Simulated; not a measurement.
# DySi2, PBE: a self-consistent calculation at fixed positions

Program: an electronic-structure code (development build), plane waves with its own PAW datasets. The cell is a known structure type with other elements put in, then strained and with its atoms displaced. It was generated, and needn't be a real material.

## Input

Lengths are in Å, energies in eV and positions fractional. Keys for the starting density, mixing and convergence are left out.

```yaml
crystal:
  lattice:
    - [1.803983, 3.264654, -0.028641]
    - [-1.78678, 3.254722, -0.007053]
    - [-0.025212, -0.024067, 4.264723]
  atoms:
    - { symbol: Dy, position: [0.01632, 0.979109, 0.004822] }
    - { symbol: Si, position: [0.330657, 0.332256, 0.501184] }
    - { symbol: Si, position: [0.662139, 0.657429, 0.507206] }
kpoints:
  mp_grid: { grid: [6, 6, 4], shift: [0.5, 0.0, 0.0] }
magnetization:
  spin_polarized: true
scf:
  occupations: { method: fermi_dirac }
hamiltonian:
  pseudopotentials: { kind: paw }
  xc: pbe
basis:
  ecutwfc: 420
```

## Result

- Free energy: -11877.6979 eV per cell, -3959.2326 eV per atom (its zero depends on the PAW datasets)
- Energy extrapolated to zero smearing: -11877.6220 eV per cell
- Valence electrons: 28
- k-points at the start of the run: 72
- Spin: collinear
- Total spin moment of the cell: about 4.4 μB

Electrons near each atom are the smooth valence density's integral over a sphere (radii in Å: Dy 1.40, Si 1.40). The spheres may overlap, only waves up to 11 Å⁻¹ are summed, and the values aren't ionic charges. The spin moments are the program's own, from other spheres that don't overlap.

| Atom | Electrons | Spin moment, μB |
|---|---|---|
| Dy 1 | 18.01 | 4.58 |
| Si 2 | 4.21 | -0.02 |
| Si 3 | 4.21 | -0.02 |

Long-wave Fourier components of the smooth valence density, as the integral over the cell of the density times exp(-iG·r), in electrons:

| h k l | d, Å | Re | Im |
|---|---|---|---|
| 0 0 1 | 4.264 | 11.1 | -0.35 |
| 1 1 0 | 3.260 | 12.0 | 0.31 |
| 1 0 0 | 3.152 | 11.7 | -1.37 |
| 0 1 0 | 3.138 | 11.5 | 1.66 |
| 1 1 -1 | 2.604 | 11.9 | 0.72 |
| 1 1 1 | 2.576 | 11.8 | 0.00 |
| 1 0 -1 | 2.554 | 11.7 | -0.76 |
| 0 1 1 | 2.534 | 11.5 | 1.11 |
| 0 1 -1 | 2.521 | 11.4 | 1.79 |
| 1 0 1 | 2.516 | 11.4 | -1.44 |
| 0 0 2 | 2.132 | 9.55 | -0.57 |
| 2 1 0 | 1.863 | 7.62 | -0.59 |
| 1 2 0 | 1.855 | 7.49 | 1.22 |
| 1 -1 0 | 1.795 | 6.92 | -1.71 |

This state isn't known to be the ground state. An open f shell has many self-consistent states, and a run often ends in a higher one.
